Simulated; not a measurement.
# TiSr15O16, PBE +U: a self-consistent calculation at fixed positions

Program: an electronic-structure code (development build), plane waves with its own PAW datasets. The cell is a crystal's, with a point defect. It was generated, and needn't be a real material.

## Input

Lengths are in Å, energies in eV and positions fractional. Keys for the starting density, mixing and convergence are left out.

```yaml
crystal:
  lattice:
    - [-5.20660481, 5.20660481, 5.20660481]
    - [5.20660481, -5.20660481, 5.20660481]
    - [5.20660481, 5.20660481, -5.20660481]
  atoms:
    - { symbol: Ti, position: [0.0, 0.0, 0.0], spin: 1.0 }
    - { symbol: Sr, position: [0.0, 0.25, 0.75] }
    - { symbol: Sr, position: [0.0, 0.5, 0.5] }
    - { symbol: Sr, position: [0.0, 0.75, 0.25] }
    - { symbol: Sr, position: [0.25, 0.0, 0.75] }
    - { symbol: Sr, position: [0.25, 0.25, 0.5] }
    - { symbol: Sr, position: [0.25, 0.5, 0.25] }
    - { symbol: Sr, position: [0.25, 0.75, 0.0] }
    - { symbol: Sr, position: [0.5, 0.0, 0.5] }
    - { symbol: Sr, position: [0.5, 0.25, 0.25] }
    - { symbol: Sr, position: [0.5, 0.5, 0.0] }
    - { symbol: Sr, position: [0.5, 0.75, 0.75] }
    - { symbol: Sr, position: [0.75, 0.0, 0.25] }
    - { symbol: Sr, position: [0.75, 0.25, 0.0] }
    - { symbol: Sr, position: [0.75, 0.5, 0.75] }
    - { symbol: Sr, position: [0.75, 0.75, 0.5] }
    - { symbol: O, position: [0.5, 0.5, 0.5] }
    - { symbol: O, position: [0.5, 0.75, 0.25] }
    - { symbol: O, position: [0.5, 0.0, 0.0] }
    - { symbol: O, position: [0.5, 0.25, 0.75] }
    - { symbol: O, position: [0.75, 0.5, 0.25] }
    - { symbol: O, position: [0.75, 0.75, 0.0] }
    - { symbol: O, position: [0.75, 0.0, 0.75] }
    - { symbol: O, position: [0.75, 0.25, 0.5] }
    - { symbol: O, position: [0.0, 0.5, 0.0] }
    - { symbol: O, position: [0.0, 0.75, 0.75] }
    - { symbol: O, position: [0.0, 0.0, 0.5] }
    - { symbol: O, position: [0.0, 0.25, 0.25] }
    - { symbol: O, position: [0.25, 0.5, 0.75] }
    - { symbol: O, position: [0.25, 0.75, 0.5] }
    - { symbol: O, position: [0.25, 0.0, 0.25] }
    - { symbol: O, position: [0.25, 0.25, 0.0] }
kpoints:
  mp_grid: { grid: [3, 3, 3], shift: [0.5, 0.5, 0.5] }
magnetization:
  spin_polarized: true
scf:
  occupations: { method: fermi_dirac, width: 0.0288 }
hamiltonian:
  pseudopotentials: { kind: paw }
  xc: pbe
  hubbard:
    projectors: all-electron-ortho-atomic
    sites: [{ species: Ti, l: d, u_eff: 3.05 }]
basis:
  ecutwfc: 420
total_charge: 1
```

## Result

- Free energy: -64793.6142 eV per cell, -2024.8004 eV per atom (its zero depends on the PAW datasets)
- Energy extrapolated to zero smearing: -64793.6142 eV per cell
- Valence electrons: 257
- k-points at the start of the run: 14 (the crystal's symmetry wasn't imposed)
- Spin: collinear

Electrons near each atom are the smooth valence density's integral over a sphere (radii in Å: Ti 1.40, Sr 1.40, O 0.95). The spheres may overlap, only waves up to 11 Å⁻¹ are summed, and the values aren't ionic charges. The spin moments are the program's own, from other spheres that don't overlap.

| Atom | Electrons | Spin moment, μB |
|---|---|---|
| Ti 1 | 10.12 | 0.98 |
| Sr 2 | 8.11 | 0.00 |
| Sr 3 | 8.10 | 0.00 |
| Sr 4 | 8.11 | 0.00 |
| Sr 5 | 8.11 | 0.00 |
| Sr 6 | 8.11 | 0.00 |
| Sr 7 | 8.11 | 0.00 |
| Sr 8 | 8.11 | 0.00 |
| Sr 9 | 8.10 | 0.00 |
| Sr 10 | 8.11 | 0.00 |
| Sr 11 | 8.11 | 0.00 |
| Sr 12 | 8.11 | 0.00 |
| Sr 13 | 8.11 | 0.00 |
| Sr 14 | 8.11 | 0.00 |
| Sr 15 | 8.11 | 0.00 |
| Sr 16 | 8.11 | 0.00 |
| O 17 | 5.61 | 0.00 |
| O 18 | 5.61 | 0.00 |
| O 19 | 5.61 | 0.00 |
| O 20 | 5.61 | 0.00 |
| O 21 | 5.61 | 0.00 |
| O 22 | 5.57 | -0.02 |
| O 23 | 5.57 | -0.03 |
| O 24 | 5.61 | 0.00 |
| O 25 | 5.61 | 0.00 |
| O 26 | 5.57 | -0.03 |
| O 27 | 5.61 | 0.00 |
| O 28 | 5.57 | -0.03 |
| O 29 | 5.61 | 0.00 |
| O 30 | 5.61 | 0.00 |
| O 31 | 5.57 | -0.03 |
| O 32 | 5.57 | -0.02 |

Eigenvalues of the Hubbard occupation matrices (spin up; spin down):

- Ti 1 3d: 0.09 0.10 0.23 0.26 1.00; 0.04 0.06 0.07 0.17 0.17

Long-wave Fourier components of the smooth valence density, as its integral over the cell times exp(-iG·r), in electrons:

| h k l | d, Å | Re | Im |
|---|---|---|---|
| 0 0 1 | 7.363 | 2.07 | 0.00 |
| 0 1 0 | 7.363 | 2.06 | 0.00 |
| 0 1 -1 | 7.363 | 2.06 | 0.00 |
| 1 0 0 | 7.363 | 2.06 | 0.00 |
| 1 0 -1 | 7.363 | 2.06 | 0.00 |
| 1 -1 0 | 7.363 | 2.09 | 0.00 |
| 1 1 -1 | 5.207 | 1.98 | 0.00 |
| 1 -1 1 | 5.207 | 2.05 | 0.00 |
| 1 -1 -1 | 5.207 | 2.05 | 0.00 |
| 2 -1 -1 | 4.251 | 2.46 | 0.00 |
| 0 1 1 | 4.251 | 2.41 | 0.00 |
| 0 1 -2 | 4.251 | 2.41 | 0.00 |
| 0 2 -1 | 4.251 | 2.41 | 0.00 |
| 1 0 1 | 4.251 | 2.41 | 0.00 |

This state isn't known to be the ground state.
